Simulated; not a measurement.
# Pd4Lu4Ag2, LDA: a self-consistent calculation at fixed positions

Program: an electronic-structure code (development build), plane waves with its own PAW datasets. The cell is a known structure type with other elements put in, at an estimated volume. It was generated, and needn't be a real material.

## Input

Lengths are in Å, energies in eV and positions fractional. Keys for the starting density, mixing and convergence are left out.

```yaml
crystal:
  lattice:
    - [7.407187, 0.0, 0.0]
    - [0.0, 7.407187, 0.0]
    - [0.0, 0.0, 3.427641]
  atoms:
    - { symbol: Pd, position: [0.3717, 0.8717, 0.0] }
    - { symbol: Pd, position: [0.1283, 0.3717, 0.0] }
    - { symbol: Pd, position: [0.6283, 0.1283, 0.0] }
    - { symbol: Pd, position: [0.8717, 0.6283, 0.0] }
    - { symbol: Lu, position: [0.1684, 0.6684, 0.5] }
    - { symbol: Lu, position: [0.3316, 0.1684, 0.5] }
    - { symbol: Lu, position: [0.8316, 0.3316, 0.5] }
    - { symbol: Lu, position: [0.6684, 0.8316, 0.5] }
    - { symbol: Ag, position: [0.0, 0.0, 0.0] }
    - { symbol: Ag, position: [0.5, 0.5, 0.0] }
kpoints:
  mp_grid: { grid: [3, 3, 5], shift: [0.5, 0.5, 0.5] }
magnetization:
  spin_polarized: false
scf:
  occupations: { method: gaussian, width: 0.0419 }
  lower_state_search: "off"
hamiltonian:
  pseudopotentials: { kind: paw }
  xc: lda
basis:
  ecutwfc: 420
```

## Result

- Free energy: -100273.9327 eV per cell, -10027.3933 eV per atom (its zero depends on the PAW datasets)
- Energy extrapolated to zero smearing: -100273.9315 eV per cell
- Valence electrons: 210
- k-points at the start of the run: 9
- Spin: not polarised

Electrons near each atom are the smooth valence density's integral over a sphere (radii in Å: Pd 1.40, Lu 1.40, Ag 1.40). The spheres may overlap, only waves up to 11 Å⁻¹ are summed, and the values aren't ionic charges.

| Atom | Electrons |
|---|---|
| Pd 1 | 17.55 |
| Pd 2 | 17.55 |
| Pd 3 | 17.55 |
| Pd 4 | 17.55 |
| Lu 5 | 23.06 |
| Lu 6 | 23.06 |
| Lu 7 | 23.06 |
| Lu 8 | 23.06 |
| Ag 9 | 18.12 |
| Ag 10 | 18.12 |

Long-wave Fourier components of the smooth valence density, as its integral over the cell times exp(-iG·r), in electrons:

| h k l | d, Å | Re | Im |
|---|---|---|---|
| 1 1 0 | 5.238 | -17.6 | 0.00 |
| 1 -1 0 | 5.238 | -17.6 | 0.00 |
| 0 2 0 | 3.704 | -13.2 | 0.00 |
| 2 0 0 | 3.704 | -13.2 | 0.00 |
| 0 0 1 | 3.428 | 5.22 | 0.00 |
| 1 2 0 | 3.313 | -17.9 | 0.00 |
| 1 -2 0 | 3.313 | 17.9 | 0.00 |
| 2 1 0 | 3.313 | 17.9 | 0.00 |
| 2 -1 0 | 3.313 | -17.9 | 0.00 |
| 1 1 1 | 2.868 | 19.0 | 0.00 |
| 1 1 -1 | 2.868 | 19.0 | 0.00 |
| 1 -1 1 | 2.868 | 19.0 | 0.00 |
| 1 -1 -1 | 2.868 | 19.0 | 0.00 |
| 2 2 0 | 2.619 | 39.6 | 0.00 |

This state isn't known to be the ground state.
